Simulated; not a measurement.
# O6CoReSr, a composed functional: a self-consistent calculation at fixed positions

Program: an electronic-structure code (development build), plane waves with its own PAW datasets. The cell is a crystal's, with a point defect. It was generated, and needn't be a real material.

## Input

Lengths are in Å, energies in eV and positions fractional. Keys for the starting density, mixing and convergence are left out.

```yaml
crystal:
  lattice:
    - [-0.001413, 5.525626, -0.00469]
    - [5.527313, -0.001413, 0.011203]
    - [2.754943, 2.765458, -3.945316]
  atoms:
    - { symbol: O, position: [0.234957, 0.313198, 0.957809] }
    - { symbol: O, position: [0.307708, 0.769607, 0.021124] }
    - { symbol: O, position: [0.804701, 0.708905, 0.955462] }
    - { symbol: O, position: [0.699509, 0.227974, 0.003124] }
    - { symbol: Co, position: [0.017984, 0.989089, 0.970203] }
    - { symbol: Re, position: [0.472641, 0.47272, 0.021744] }
    - { symbol: Sr, position: [0.785636, 0.233619, 0.507605] }
    - { symbol: O, position: [0.255455, 0.241784, 0.519711] }
    - { symbol: O, position: [0.741007, 0.726477, 0.508071] }
kpoints:
  mp_grid: { grid: [4, 4, 5], shift: [0.5, 0.0, 0.0] }
magnetization:
  spin_polarized: false
scf:
  occupations: { method: methfessel_paxton, width: 0.0229 }
  lower_state_search: "off"
hamiltonian:
  pseudopotentials: { kind: paw }
  xc: { exchange: pbe, correlation: none }
basis:
  ecutwfc: 420
```

## Result

- Free energy: -22686.9091 eV per cell, -2520.7677 eV per atom (its zero depends on the PAW datasets)
- Energy extrapolated to zero smearing: -22686.9091 eV per cell
- Valence electrons: 78
- k-points at the start of the run: 40
- Spin: not polarised

Electrons near each atom are the smooth valence density's integral over a sphere (radii in Å: O 0.95, Co 1.39, Re 1.40, Sr 1.40). The spheres may overlap, only waves up to 11 Å⁻¹ are summed, and the values aren't ionic charges.

| Atom | Electrons |
|---|---|
| O 1 | 5.69 |
| O 2 | 5.68 |
| O 3 | 5.61 |
| O 4 | 5.69 |
| Co 5 | 16.90 |
| Re 6 | 14.49 |
| Sr 7 | 8.04 |
| O 8 | 5.72 |
| O 9 | 5.60 |

Long-wave Fourier components of the smooth valence density, as its integral over the cell times exp(-iG·r), in electrons:

| h k l | d, Å | Re | Im |
|---|---|---|---|
| 0 1 0 | 4.537 | 1.85 | -7.12 |
| 1 0 1 | 4.531 | 0.74 | -4.98 |
| 1 0 0 | 4.524 | 3.43 | 2.84 |
| 0 1 1 | 4.520 | 2.21 | 8.99 |
| 0 0 1 | 3.949 | 27.1 | 4.37 |
| 1 -1 0 | 3.909 | 26.5 | -1.64 |
| 1 1 1 | 3.907 | 26.1 | 3.68 |
| 1 -1 1 | 2.784 | 13.7 | 1.40 |
| 1 1 0 | 2.780 | 13.8 | 1.98 |
| 1 1 2 | 2.775 | 13.3 | 0.00 |
| 1 -1 -1 | 2.772 | 12.3 | -7.13 |
| 0 2 1 | 2.764 | 16.2 | 6.49 |
| 2 0 1 | 2.763 | 17.1 | -0.90 |
| 0 1 -1 | 2.380 | 3.05 | 0.98 |

This state isn't known to be the ground state.
